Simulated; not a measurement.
# CuO2Ca2Cl2, a composed functional: a self-consistent calculation at fixed positions

Program: an electronic-structure code (development build), plane waves with its own PAW datasets. The cell is strained, with displaced atoms. It was generated, and needn't be a real material.

## Input

Lengths are in Å, energies in eV and positions fractional. Keys for the starting density, mixing and convergence are left out.

```yaml
crystal:
  lattice:
    - [-0.012277, 3.962239, -0.021366]
    - [4.000098, -0.012277, -0.070484]
    - [2.130421, 2.016362, -7.710195]
  atoms:
    - { symbol: Cu, position: [0.0185, 0.006325, 0.992971] }
    - { symbol: O, position: [0.529804, 0.992934, 0.998902] }
    - { symbol: O, position: [0.976203, 0.501856, 0.019407] }
    - { symbol: Ca, position: [0.430588, 0.385746, 0.190287] }
    - { symbol: Ca, position: [0.616629, 0.564181, 0.783137] }
    - { symbol: Cl, position: [0.11771, 0.169983, 0.644984] }
    - { symbol: Cl, position: [0.840626, 0.833324, 0.387763] }
kpoints:
  mp_grid: { grid: [3, 3, 2], shift: [0, 0, 0] }
magnetization:
  spin_polarized: false
scf:
  occupations: { method: fermi_dirac }
hamiltonian:
  pseudopotentials: { kind: paw }
  xc: { preset: r2scan0, exx: 0.122 }
basis:
  ecutwfc: 500
```

## Result

The hybrid ran on the mesh above. Its free energy and density were then corrected to a 5×5×3 mesh, by adding the change that an r2SCAN run showed between the two meshes.

- Free energy: -13587.1584 eV per cell, -1941.0226 eV per atom (its zero depends on the PAW datasets)
- Valence electrons: 65
- k-points at the start of the run: 10
- Spin: not polarised

Electrons near each atom are the smooth valence density's integral over a sphere (radii in Å: Cu 1.40, O 0.95, Ca 1.40, Cl 1.28). The spheres may overlap, only waves up to 11 Å⁻¹ are summed, and the values aren't ionic charges.

| Atom | Electrons |
|---|---|
| Cu 1 | 18.90 |
| O 2 | 5.70 |
| O 3 | 5.69 |
| Ca 4 | 8.45 |
| Ca 5 | 8.35 |
| Cl 6 | 6.27 |
| Cl 7 | 6.24 |

Long-wave Fourier components of the smooth valence density, as its integral over the cell times exp(-iG·r), in electrons:

| h k l | d, Å | Re | Im |
|---|---|---|---|
| 0 0 1 | 7.660 | 26.0 | 1.40 |
| 0 1 1 | 3.903 | 8.90 | -1.72 |
| 1 0 1 | 3.846 | 6.69 | 0.61 |
| 0 1 0 | 3.836 | 9.33 | -2.18 |
| 0 0 2 | 3.830 | 14.7 | -1.52 |
| 1 0 0 | 3.826 | 10.8 | 2.36 |
| 0 1 2 | 3.204 | 12.8 | 5.32 |
| 1 0 2 | 3.147 | 13.3 | 0.51 |
| 1 0 -1 | 3.114 | 10.4 | -2.75 |
| 0 1 -1 | 3.095 | 10.4 | -2.07 |
| 1 -1 0 | 2.823 | 21.9 | -3.09 |
| 1 1 1 | 2.805 | 21.6 | 0.01 |
| 1 -1 -1 | 2.664 | 4.98 | -3.64 |
| 1 1 2 | 2.662 | 1.64 | 0.79 |

This state isn't known to be the ground state.
